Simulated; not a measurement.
# NdSi2Ni2, PBE: a self-consistent calculation at fixed positions

Program: an electronic-structure code (development build), plane waves with its own PAW datasets. The cell is a known structure type with other elements put in, then strained and with its atoms displaced. It was generated, and needn't be a real material.

## Input

Lengths are in Å, energies in eV and positions fractional. Keys for the starting density, mixing and convergence are left out.

```yaml
crystal:
  lattice:
    - [-0.036299, 4.011333, 0.046924]
    - [3.93607, -0.036299, 0.037434]
    - [1.904964, 1.931207, -4.590479]
  atoms:
    - { symbol: Nd, position: [0.993122, 0.005628, 0.008064] }
    - { symbol: Si, position: [0.388675, 0.348528, 0.252379] }
    - { symbol: Si, position: [0.62606, 0.617405, 0.741104] }
    - { symbol: Ni, position: [0.752541, 0.239525, 0.505415] }
    - { symbol: Ni, position: [0.252723, 0.758429, 0.500529] }
kpoints:
  mp_grid: { grid: [5, 5, 4], shift: [0.0, 0.5, 0.5] }
magnetization:
  spin_polarized: false
scf:
  occupations: { method: fermi_dirac }
  lower_state_search: "off"
hamiltonian:
  pseudopotentials: { kind: paw }
  xc: pbe
basis:
  ecutwfc: 420
```

## Result

- Free energy: -20284.3654 eV per cell, -4056.8731 eV per atom (its zero depends on the PAW datasets)
- Energy extrapolated to zero smearing: -20284.0861 eV per cell
- Valence electrons: 58
- k-points at the start of the run: 50
- Spin: not polarised

Electrons near each atom are the smooth valence density's integral over a sphere (radii in Å: Nd 1.40, Si 1.40, Ni 1.38). The spheres may overlap, only waves up to 11 Å⁻¹ are summed, and the values aren't ionic charges.

| Atom | Electrons |
|---|---|
| Nd 1 | 11.66 |
| Si 2 | 3.89 |
| Si 3 | 3.91 |
| Ni 4 | 18.11 |
| Ni 5 | 18.11 |

Long-wave Fourier components of the smooth valence density, as its integral over the cell times exp(-iG·r), in electrons:

| h k l | d, Å | Re | Im |
|---|---|---|---|
| 0 0 1 | 4.631 | -22.0 | 0.09 |
| 1 0 0 | 3.713 | 5.62 | 0.49 |
| 1 0 1 | 3.648 | 5.45 | 0.02 |
| 0 1 0 | 3.647 | 7.62 | -0.54 |
| 0 1 1 | 3.596 | 4.27 | -1.01 |
| 1 -1 0 | 2.835 | -18.7 | 0.77 |
| 1 1 1 | 2.783 | -18.7 | 0.67 |
| 1 0 -1 | 2.475 | 5.99 | 0.41 |
| 0 1 -1 | 2.452 | 3.73 | 0.10 |
| 1 -1 -1 | 2.421 | 28.8 | 0.49 |
| 1 0 2 | 2.418 | 6.10 | -0.32 |
| 1 1 0 | 2.418 | 28.7 | -0.22 |
| 1 -1 1 | 2.415 | 28.5 | -0.84 |
| 0 1 2 | 2.406 | 5.88 | -0.55 |

This state isn't known to be the ground state.
